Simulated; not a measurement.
# BrLaO4Bi2, r2SCAN: a self-consistent calculation at fixed positions

Program: an electronic-structure code (development build), plane waves with its own PAW datasets. The cell is a known structure type with other elements put in, at an estimated volume, with no exact symmetry. It was generated, and needn't be a real material.

## Input

Lengths are in Å, energies in eV and positions fractional. Keys for the starting density, mixing and convergence are left out.

```yaml
crystal:
  lattice:
    - [3.78502581, -0.0197704, 0.13496028]
    - [-0.0197704, 3.84058885, -0.03605583]
    - [0.31904909, -0.0852368, 9.40896734]
  atoms:
    - { symbol: Br, position: [0.981653, 0.011241, 0.492528] }
    - { symbol: La, position: [0.016291, 0.984412, 0.998641] }
    - { symbol: O, position: [0.502942, 0.978658, 0.857819] }
    - { symbol: O, position: [0.027915, 0.499936, 0.849822] }
    - { symbol: O, position: [0.47964, 0.990859, 0.144529] }
    - { symbol: O, position: [0.024975, 0.524904, 0.140116] }
    - { symbol: Bi, position: [0.527364, 0.504892, 0.729747] }
    - { symbol: Bi, position: [0.475902, 0.502348, 0.264332] }
kpoints:
  mp_grid: { grid: [5, 5, 2], shift: [0.0, 0.0, 0.5] }
magnetization:
  spin_polarized: false
scf:
  occupations: { method: fermi_dirac, width: 0.0142 }
  lower_state_search: "off"
hamiltonian:
  pseudopotentials: { kind: paw }
  xc: r2scan
basis:
  ecutwfc: 500
```

## Result

- Free energy: -36158.9164 eV per cell, -4519.8645 eV per atom (its zero depends on the PAW datasets)
- Energy extrapolated to zero smearing: -36158.9164 eV per cell
- Valence electrons: 72
- k-points at the start of the run: 25
- Spin: not polarised

Electrons near each atom are the smooth valence density's integral over a sphere (radii in Å: Br 1.40, La 1.40, O 0.95, Bi 1.40). The spheres may overlap, only waves up to 11 Å⁻¹ are summed, and the values aren't ionic charges.

| Atom | Electrons |
|---|---|
| Br 1 | 6.11 |
| La 2 | 8.60 |
| O 3 | 5.80 |
| O 4 | 5.79 |
| O 5 | 5.79 |
| O 6 | 5.80 |
| Bi 7 | 12.75 |
| Bi 8 | 12.75 |

Long-wave Fourier components of the smooth valence density, as its integral over the cell times exp(-iG·r), in electrons:

| h k l | d, Å | Re | Im |
|---|---|---|---|
| 0 0 1 | 9.390 | 14.8 | -0.11 |
| 0 0 2 | 4.695 | -14.7 | -0.34 |
| 0 1 0 | 3.840 | -9.35 | 2.47 |
| 1 0 0 | 3.778 | -9.20 | -2.13 |
| 1 0 1 | 3.592 | 0.12 | -2.28 |
| 0 1 -1 | 3.577 | 3.62 | 2.25 |
| 0 1 1 | 3.532 | 3.90 | 1.41 |
| 1 0 -1 | 3.424 | 6.66 | -2.49 |
| 0 0 3 | 3.130 | -10.4 | -0.66 |
| 1 0 2 | 3.049 | 22.3 | 0.94 |
| 0 1 -2 | 2.999 | 22.1 | -1.46 |
| 0 1 2 | 2.947 | 22.3 | 0.52 |
| 1 0 -2 | 2.849 | 20.5 | -0.35 |
| 1 -1 0 | 2.706 | 2.57 | 1.00 |

This state isn't known to be the ground state.
